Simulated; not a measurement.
# Cr2Cl4, a composed functional: a self-consistent calculation at fixed positions

Program: an electronic-structure code (development build), plane waves with its own PAW datasets. The cell matches entry 9009085 of the Crystallography Open Database, at 0.963 times its volume per atom.

## Input

Lengths are in Å, energies in eV and positions fractional. Keys for the starting density, mixing and convergence are left out.

```yaml
crystal:
  lattice:
    - [5.89891014, 0.0, 0.0]
    - [0.0, 6.54074, 0.0]
    - [0.0, 0.0, 3.44415778]
  atoms:
    - { symbol: Cr, position: [0.0, 0.0, 0.0] }
    - { symbol: Cr, position: [0.5, 0.5, 0.5] }
    - { symbol: Cl, position: [0.278, 0.362, 0.0] }
    - { symbol: Cl, position: [0.722, 0.638, 0.0] }
    - { symbol: Cl, position: [0.778, 0.138, 0.5] }
    - { symbol: Cl, position: [0.222, 0.862, 0.5] }
kpoints:
  mp_grid: { grid: [3, 3, 5], shift: [0.5, 0.0, 0.0] }
magnetization:
  spin_polarized: false
scf:
  occupations: { method: fermi_dirac }
  lower_state_search: "off"
hamiltonian:
  pseudopotentials: { kind: paw }
  xc: { exchange: rpw86, correlation: pbe }
basis:
  ecutwfc: 420
```

## Result

- Free energy: -11183.9536 eV per cell, -1863.9923 eV per atom (its zero depends on the PAW datasets)
- Energy extrapolated to zero smearing: -11183.6999 eV per cell
- Valence electrons: 56
- k-points at the start of the run: 12
- Spin: not polarised

Electrons near each atom are the smooth valence density's integral over a sphere (radii in Å: Cr 1.40, Cl 1.28). The spheres may overlap, only waves up to 11 Å⁻¹ are summed, and the values aren't ionic charges.

| Atom | Electrons |
|---|---|
| Cr 1 | 13.21 |
| Cr 2 | 13.21 |
| Cl 3 | 6.27 |
| Cl 4 | 6.27 |
| Cl 5 | 6.27 |
| Cl 6 | 6.27 |

Long-wave Fourier components of the smooth valence density, as its integral over the cell times exp(-iG·r), in electrons:

| h k l | d, Å | Re | Im |
|---|---|---|---|
| 1 1 0 | 4.380 | 24.7 | 0.00 |
| 1 -1 0 | 4.380 | 24.7 | 0.00 |
| 0 2 0 | 3.270 | 17.3 | 0.00 |
| 0 1 1 | 3.047 | 9.57 | 0.00 |
| 0 1 -1 | 3.047 | 9.57 | 0.00 |
| 1 0 1 | 2.974 | 16.1 | 0.00 |
| 1 0 -1 | 2.974 | 16.1 | 0.00 |
| 2 0 0 | 2.950 | 5.82 | 0.00 |
| 1 2 0 | 2.860 | 12.7 | 0.00 |
| 1 -2 0 | 2.860 | -12.7 | 0.00 |
| 1 1 1 | 2.708 | -8.87 | 0.00 |
| 1 1 -1 | 2.708 | -8.87 | 0.00 |
| 1 -1 1 | 2.708 | 8.87 | 0.00 |
| 1 -1 -1 | 2.708 | 8.87 | 0.00 |

This state isn't known to be the ground state.
